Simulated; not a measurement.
# KAs4O6Lu, r2SCAN: a self-consistent calculation at fixed positions

Program: an electronic-structure code (development build), plane waves with its own PAW datasets. The cell is a known structure type with other elements put in, then strained and with its atoms displaced. It was generated, and needn't be a real material.

## Input

Lengths are in Å, energies in eV and positions fractional. Keys for the starting density, mixing and convergence are left out.

```yaml
crystal:
  lattice:
    - [5.377615, -0.005218, 0.002029]
    - [-2.693326, 4.656952, 0.036618]
    - [0.003456, 0.074023, 9.213199]
  atoms:
    - { symbol: K, position: [0.005613, 0.991939, 0.508384] }
    - { symbol: As, position: [0.33693, 0.673408, 0.207823] }
    - { symbol: As, position: [0.672155, 0.32713, 0.210333] }
    - { symbol: As, position: [0.339913, 0.67158, 0.788795] }
    - { symbol: As, position: [0.668836, 0.331243, 0.787731] }
    - { symbol: O, position: [0.495433, 0.991013, 0.315748] }
    - { symbol: O, position: [0.496293, 0.503241, 0.314679] }
    - { symbol: O, position: [0.018058, 0.509774, 0.313618] }
    - { symbol: O, position: [0.99687, 0.489311, 0.679398] }
    - { symbol: O, position: [0.500219, 0.50462, 0.682631] }
    - { symbol: O, position: [0.496278, 0.992837, 0.681224] }
    - { symbol: Lu, position: [0.002064, 0.004386, 0.003096] }
kpoints:
  mp_grid: { grid: [4, 4, 2], shift: [0.5, 0.0, 0.0] }
magnetization:
  spin_polarized: false
scf:
  occupations: { method: gaussian, width: 0.016 }
  lower_state_search: "off"
hamiltonian:
  pseudopotentials: { kind: paw }
  xc: r2scan
basis:
  ecutwfc: 500
```

## Result

- Free energy: -39151.1425 eV per cell, -3262.5952 eV per atom (its zero depends on the PAW datasets)
- Energy extrapolated to zero smearing: -39151.1420 eV per cell
- Valence electrons: 130
- k-points at the start of the run: 16
- Spin: not polarised

Electrons near each atom are the smooth valence density's integral over a sphere (radii in Å: K 1.40, As 1.40, O 0.95, Lu 1.40). The spheres may overlap, only waves up to 11 Å⁻¹ are summed, and the values aren't ionic charges.

| Atom | Electrons |
|---|---|
| K 1 | 7.77 |
| As 2 | 15.18 |
| As 3 | 14.66 |
| As 4 | 14.93 |
| As 5 | 14.78 |
| O 6 | 5.79 |
| O 7 | 5.73 |
| O 8 | 5.78 |
| O 9 | 5.74 |
| O 10 | 5.76 |
| O 11 | 5.78 |
| Lu 12 | 22.65 |

Long-wave Fourier components of the smooth valence density, as its integral over the cell times exp(-iG·r), in electrons:

| h k l | d, Å | Re | Im |
|---|---|---|---|
| 0 0 1 | 9.212 | 15.1 | -0.09 |
| 1 -1 0 | 4.660 | -9.06 | 1.52 |
| 0 1 0 | 4.654 | -6.56 | 0.69 |
| 1 0 0 | 4.652 | -8.08 | -0.71 |
| 0 0 2 | 4.606 | -36.3 | -2.78 |
| 0 1 1 | 4.181 | 12.6 | -1.29 |
| 1 -1 -1 | 4.171 | 11.4 | 0.00 |
| 1 0 1 | 4.168 | 11.0 | -0.18 |
| 1 -1 1 | 4.146 | 11.9 | 1.44 |
| 1 0 -1 | 4.138 | 12.5 | 0.74 |
| 0 1 -1 | 4.127 | 11.6 | -0.54 |
| 0 1 2 | 3.300 | 46.5 | -1.48 |
| 1 -1 -2 | 3.288 | 48.4 | -0.80 |
| 1 0 2 | 3.288 | 48.4 | -1.80 |

This state isn't known to be the ground state.
